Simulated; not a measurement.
# Ce2I3Cd, PBE: a self-consistent calculation at fixed positions

Program: an electronic-structure code (development build), plane waves with its own PAW datasets. The cell is a crystal's, with a point defect. It was generated, and needn't be a real material.

## Input

Lengths are in Å, energies in eV and positions fractional. Keys for the starting density, mixing and convergence are left out.

```yaml
crystal:
  lattice:
    - [-0.002986, 4.528924, 4.532725]
    - [4.512829, 0.001566, 4.528173]
    - [4.515041, 4.526585, -0.000647]
  atoms:
    - { symbol: Ce, position: [0.998565, 0.999978, 0.999625] }
    - { symbol: Ce, position: [0.254796, 0.239995, 0.239208] }
    - { symbol: I, position: [0.621371, 0.625363, 0.63019] }
    - { symbol: I, position: [0.123727, 0.625972, 0.629025] }
    - { symbol: Cd, position: [0.626105, 0.624756, 0.114239] }
    - { symbol: I, position: [0.61894, 0.130453, 0.619647] }
kpoints:
  mp_grid: { grid: [4, 4, 4], shift: [0.5, 0.0, 0.0] }
magnetization:
  spin_polarized: false
scf:
  occupations: { method: fermi_dirac }
  lower_state_search: "off"
hamiltonian:
  pseudopotentials: { kind: paw }
  xc: pbe
basis:
  ecutwfc: 420
```

## Result

- Free energy: -43943.4256 eV per cell, -7323.9043 eV per atom (its zero depends on the PAW datasets)
- Energy extrapolated to zero smearing: -43943.0451 eV per cell
- Valence electrons: 95
- k-points at the start of the run: 32
- Spin: not polarised

Electrons near each atom are the smooth valence density's integral over a sphere (radii in Å: Ce 1.40, I 1.40, Cd 1.40). The spheres may overlap, only waves up to 11 Å⁻¹ are summed, and the values aren't ionic charges.

| Atom | Electrons |
|---|---|
| Ce 1 | 9.26 |
| Ce 2 | 9.27 |
| I 3 | 15.13 |
| I 4 | 15.14 |
| Cd 5 | 18.71 |
| I 6 | 15.13 |

Long-wave Fourier components of the smooth valence density, as its integral over the cell times exp(-iG·r), in electrons:

| h k l | d, Å | Re | Im |
|---|---|---|---|
| 1 0 0 | 5.228 | -14.5 | 13.4 |
| 0 0 1 | 5.224 | -7.52 | 10.3 |
| 1 1 1 | 5.223 | -13.6 | -14.7 |
| 0 1 0 | 5.221 | -13.6 | 13.6 |
| 1 1 0 | 4.531 | 0.11 | -3.50 |
| 1 0 1 | 4.527 | 0.05 | 3.14 |
| 0 1 1 | 4.515 | -1.94 | 2.31 |
| 2 1 1 | 3.204 | 13.4 | 2.09 |
| 0 1 -1 | 3.201 | 6.85 | 2.15 |
| 1 0 -1 | 3.200 | 6.75 | 0.84 |
| 1 -1 0 | 3.197 | 13.5 | -1.21 |
| 1 1 2 | 3.197 | 6.75 | -0.16 |
| 1 2 1 | 3.196 | 13.3 | 1.57 |
| 2 1 0 | 2.733 | 19.3 | 19.3 |

This state isn't known to be the ground state.
